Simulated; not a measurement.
# YGe4Nb2, BLYP: a self-consistent calculation at fixed positions

Program: an electronic-structure code (development build), plane waves with its own PAW datasets. The cell is a known structure type with other elements put in, then strained and with its atoms displaced. It was generated, and needn't be a real material.

## Input

Lengths are in Å, energies in eV and positions fractional. Keys for the starting density, mixing and convergence are left out.

```yaml
crystal:
  lattice:
    - [-3.343992, 3.525664, 2.923933]
    - [3.316965, -3.446136, 2.793518]
    - [3.384126, 3.486269, -2.826597]
  atoms:
    - { symbol: "Y", position: [0.001079, 0.017586, 0.013146] }
    - { symbol: Ge, position: [0.279897, 0.328334, 0.626315] }
    - { symbol: Ge, position: [0.280429, 0.715674, 0.012886] }
    - { symbol: Ge, position: [0.723426, 0.657176, 0.399455] }
    - { symbol: Ge, position: [0.661411, 0.238458, 0.96632] }
    - { symbol: Nb, position: [0.779273, 0.27565, 0.514172] }
    - { symbol: Nb, position: [0.237452, 0.766761, 0.56936] }
kpoints:
  mp_grid: { grid: [4, 4, 4], shift: [0.0, 0.5, 0.0] }
magnetization:
  spin_polarized: false
scf:
  occupations: { method: cold, width: 0.2692 }
  lower_state_search: "off"
hamiltonian:
  pseudopotentials: { kind: paw }
  xc: blyp
basis:
  ecutwfc: 420
```

## Result

- Free energy: -30211.5869 eV per cell, -4315.9410 eV per atom (its zero depends on the PAW datasets)
- Energy extrapolated to zero smearing: -30211.5917 eV per cell
- Valence electrons: 93
- k-points at the start of the run: 32
- Spin: not polarised

Electrons near each atom are the smooth valence density's integral over a sphere (radii in Å: Y 1.40, Ge 1.40, Nb 1.40). The spheres may overlap, only waves up to 11 Å⁻¹ are summed, and the values aren't ionic charges.

| Atom | Electrons |
|---|---|
| Y 1 | 8.92 |
| Ge 2 | 13.12 |
| Ge 3 | 13.15 |
| Ge 4 | 13.17 |
| Ge 5 | 13.23 |
| Nb 6 | 11.53 |
| Nb 7 | 11.69 |

Long-wave Fourier components of the smooth valence density, as its integral over the cell times exp(-iG·r), in electrons:

| h k l | d, Å | Re | Im |
|---|---|---|---|
| 0 0 1 | 4.873 | -5.54 | 7.48 |
| 1 -1 0 | 4.815 | -11.1 | -2.86 |
| 1 0 0 | 4.491 | -2.33 | -1.69 |
| 0 1 -1 | 4.370 | 2.28 | -0.67 |
| 1 0 -1 | 4.370 | -15.1 | -2.07 |
| 0 1 0 | 4.327 | -6.56 | -1.47 |
| 1 -1 1 | 3.505 | -15.2 | -1.89 |
| 1 -1 -1 | 3.350 | -9.97 | 6.42 |
| 1 1 -1 | 2.858 | 29.8 | 5.94 |
| 1 0 1 | 2.763 | 10.6 | -4.17 |
| 2 -1 0 | 2.752 | 18.2 | 3.14 |
| 0 1 -2 | 2.716 | 7.72 | 1.30 |
| 1 -2 1 | 2.686 | 17.7 | -0.46 |
| 2 -1 -1 | 2.686 | 6.03 | 3.70 |

This state isn't known to be the ground state.
